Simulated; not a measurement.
# P2Ni2Eu, a composed functional: a self-consistent calculation at fixed positions

Program: an electronic-structure code (development build), plane waves with its own PAW datasets. The cell is a known structure type with other elements put in, at an estimated volume. It was generated, and needn't be a real material.

## Input

Lengths are in Å, energies in eV and positions fractional. Keys for the starting density, mixing and convergence are left out.

```yaml
crystal:
  lattice:
    - [1.98315982, 3.43493301, 0.0]
    - [-1.98315982, 3.43493301, 0.0]
    - [0.0, 0.0, 6.36994117]
  atoms:
    - { symbol: P, position: [0.3333, 0.3334, 0.2645] }
    - { symbol: P, position: [0.6667, 0.6666, 0.7355] }
    - { symbol: Ni, position: [0.3333, 0.3334, 0.637] }
    - { symbol: Ni, position: [0.6667, 0.6666, 0.363] }
    - { symbol: Eu, position: [0.0, 0.0, 0.0] }
kpoints:
  mp_grid: { grid: [5, 5, 3], shift: [0.0, 0.0, 0.0] }
magnetization:
  spin_polarized: false
scf:
  occupations: { method: fermi_dirac }
  lower_state_search: standard
hamiltonian:
  pseudopotentials: { kind: paw }
  xc: { exchange: r2scan, correlation: pbesol }
basis:
  ecutwfc: 500
```

## Result

- Free energy: -22011.4326 eV per cell, -4402.2865 eV per atom (its zero depends on the PAW datasets)
- Energy extrapolated to zero smearing: -22011.3520 eV per cell
- Valence electrons: 63
- k-points at the start of the run: 24
- Spin: not polarised

Electrons near each atom are the smooth valence density's integral over a sphere (radii in Å: P 1.39, Ni 1.38, Eu 1.40). The spheres may overlap, only waves up to 11 Å⁻¹ are summed, and the values aren't ionic charges.

| Atom | Electrons |
|---|---|
| P 1 | 4.76 |
| P 2 | 4.76 |
| Ni 3 | 17.66 |
| Ni 4 | 17.66 |
| Eu 5 | 14.77 |

Long-wave Fourier components of the smooth valence density, as the integral over the cell of the density times exp(-iG·r), in electrons:

| h k l | d, Å | Re | Im |
|---|---|---|---|
| 0 0 1 | 6.370 | -8.06 | 0.00 |
| 0 1 0 | 3.435 | -6.10 | 0.00 |
| 1 0 0 | 3.435 | -6.08 | 0.00 |
| 1 1 0 | 3.435 | -6.08 | 0.00 |
| 0 0 2 | 3.185 | 1.84 | 0.00 |
| 0 1 1 | 3.023 | 33.4 | 0.00 |
| 0 1 -1 | 3.023 | 3.81 | 0.00 |
| 1 0 1 | 3.023 | 33.4 | 0.00 |
| 1 0 -1 | 3.023 | 3.80 | 0.00 |
| 1 1 1 | 3.023 | 3.80 | 0.00 |
| 1 1 -1 | 3.023 | 33.4 | 0.00 |
| 0 1 2 | 2.336 | -10.0 | 0.00 |
| 0 1 -2 | 2.336 | 29.9 | 0.00 |
| 1 0 2 | 2.336 | -10.0 | 0.00 |

This state isn't known to be the ground state. Spin polarisation was switched off, and a magnetic state may lie much lower.
